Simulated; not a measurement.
# F6O4Pb2K2, a composed functional: a self-consistent calculation at fixed positions

Program: an electronic-structure code (development build), plane waves with its own PAW datasets. The cell is a slab in vacuum. It was generated, and needn't be a real material.

## Input

Lengths are in Å, energies in eV and positions fractional. Keys for the starting density, mixing and convergence are left out.

```yaml
crystal:
  lattice:
    - [5.474652, 0.0, 0.0]
    - [-0.001615, -6.64053, 0.0]
    - [0.0, 0.0, 14.658834]
  atoms:
    - { symbol: F, position: [0.665708, 0.837933, 0.147431] }
    - { symbol: F, position: [0.167548, 0.851627, 0.149377] }
    - { symbol: O, position: [0.661268, 0.84649, 0.334032] }
    - { symbol: O, position: [0.178353, 0.846179, 0.33388] }
    - { symbol: O, position: [0.672542, 0.348216, 0.455869] }
    - { symbol: O, position: [0.195673, 0.339765, 0.456203] }
    - { symbol: Pb, position: [0.406762, 0.849778, 0.258369] }
    - { symbol: Pb, position: [0.901749, 0.847944, 0.040373] }
    - { symbol: F, position: [0.413192, 0.13691, 0.234863] }
    - { symbol: F, position: [0.411083, 0.560374, 0.239869] }
    - { symbol: F, position: [0.90739, 0.558106, 0.065358] }
    - { symbol: F, position: [0.905085, 0.134187, 0.059475] }
    - { symbol: K, position: [0.91336, 0.353452, 0.268316] }
    - { symbol: K, position: [0.400408, 0.349237, 0.031807] }
kpoints:
  mp_grid: { grid: [4, 3, 1], shift: [0.5, 0.0, 0.0] }
magnetization:
  spin_polarized: false
scf:
  occupations: { method: fermi_dirac }
  lower_state_search: "off"
hamiltonian:
  pseudopotentials: { kind: paw }
  xc: { exchange: slater, correlation: vwn5 }
basis:
  ecutwfc: 420
```

## Result

- Free energy: -33160.1601 eV per cell, -2368.5829 eV per atom (its zero depends on the PAW datasets)
- Energy extrapolated to zero smearing: -33159.8308 eV per cell
- Valence electrons: 112
- k-points at the start of the run: 6
- Spin: not polarised

Electrons near each atom are the smooth valence density's integral over a sphere (radii in Å: F 0.96, O 0.95, Pb 1.40, K 1.40). The spheres may overlap, only waves up to 11 Å⁻¹ are summed, and the values aren't ionic charges.

| Atom | Electrons |
|---|---|
| F 1 | 6.74 |
| F 2 | 6.73 |
| O 3 | 5.53 |
| O 4 | 5.69 |
| O 5 | 5.03 |
| O 6 | 5.02 |
| Pb 7 | 13.86 |
| Pb 8 | 12.51 |
| F 9 | 6.72 |
| F 10 | 6.72 |
| F 11 | 6.70 |
| F 12 | 6.72 |
| K 13 | 7.75 |
| K 14 | 7.75 |

Long-wave Fourier components of the smooth valence density, as its integral over the cell times exp(-iG·r), in electrons:

| h k l | d, Å | Re | Im |
|---|---|---|---|
| 0 0 1 | 14.659 | 24.3 | -71.2 |
| 0 0 2 | 7.329 | -5.51 | -14.8 |
| 0 1 0 | 6.641 | 8.77 | 12.9 |
| 0 1 1 | 6.049 | 23.3 | 1.21 |
| 0 1 -1 | 6.049 | -7.48 | 21.4 |
| 1 0 0 | 5.475 | -1.21 | -0.28 |
| 1 0 1 | 5.129 | 6.91 | 18.2 |
| 1 0 -1 | 5.129 | 19.0 | -0.86 |
| 0 1 2 | 4.921 | -2.55 | -19.9 |
| 0 1 -2 | 4.921 | -16.8 | -10.3 |
| 0 0 3 | 4.886 | 10.7 | -6.04 |
| 1 0 2 | 4.386 | 28.2 | 7.51 |
| 1 0 -2 | 4.386 | 17.5 | 23.1 |
| 1 -1 0 | 4.225 | 0.91 | -0.08 |

This state isn't known to be the ground state.
